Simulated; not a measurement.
# LaSb, PBE: a self-consistent calculation at fixed positions

Program: an electronic-structure code (development build), plane waves with its own PAW datasets. The cell is a known structure type with other elements put in, at an estimated volume. It was generated, and needn't be a real material.

## Input

Lengths are in Å, energies in eV and positions fractional. Keys for the starting density, mixing and convergence are left out.

```yaml
crystal:
  lattice:
    - [0.0, 3.159525, 3.159525]
    - [3.159525, 0.0, 3.159525]
    - [3.159525, 3.159525, 0.0]
  atoms:
    - { symbol: La, position: [0.0, 0.0, 0.0] }
    - { symbol: Sb, position: [0.5, 0.5, 0.5] }
kpoints:
  mp_grid: { grid: [5, 5, 5], shift: [0.0, 0.0, 0.0] }
magnetization:
  spin_polarized: false
scf:
  occupations: { method: gaussian, width: 0.028 }
  lower_state_search: "off"
hamiltonian:
  pseudopotentials: { kind: paw }
  xc: pbe
basis:
  ecutwfc: 420
```

## Result

- Free energy: -12736.9734 eV per cell, -6368.4867 eV per atom (its zero depends on the PAW datasets)
- Energy extrapolated to zero smearing: -12736.9727 eV per cell
- Valence electrons: 26
- k-points at the start of the run: 10
- Spin: not polarised

Electrons near each atom are the smooth valence density's integral over a sphere (radii in Å: La 1.40, Sb 1.40). The spheres may overlap, only waves up to 11 Å⁻¹ are summed, and the values aren't ionic charges.

| Atom | Electrons |
|---|---|
| La 1 | 8.25 |
| Sb 2 | 13.34 |

Long-wave Fourier components of the smooth valence density, as its integral over the cell times exp(-iG·r), in electrons:

| h k l | d, Å | Re | Im |
|---|---|---|---|
| 0 1 0 | 3.648 | -5.04 | 0.00 |
| 1 0 0 | 3.648 | -5.04 | 0.00 |
| 1 1 1 | 3.648 | -5.04 | 0.00 |
| 0 0 1 | 3.648 | -5.04 | 0.00 |
| 1 1 0 | 3.159 | 13.6 | 0.00 |
| 0 1 1 | 3.159 | 13.6 | 0.00 |
| 1 0 1 | 3.159 | 13.6 | 0.00 |
| 0 1 -1 | 2.234 | 8.69 | 0.00 |
| 1 0 -1 | 2.234 | 8.69 | 0.00 |
| 1 2 1 | 2.234 | 8.69 | 0.00 |
| 1 -1 0 | 2.234 | 8.69 | 0.00 |
| 2 1 1 | 2.234 | 8.69 | 0.00 |
| 1 1 2 | 2.234 | 8.69 | 0.00 |
| 0 2 1 | 1.905 | -4.25 | 0.00 |

This state isn't known to be the ground state.
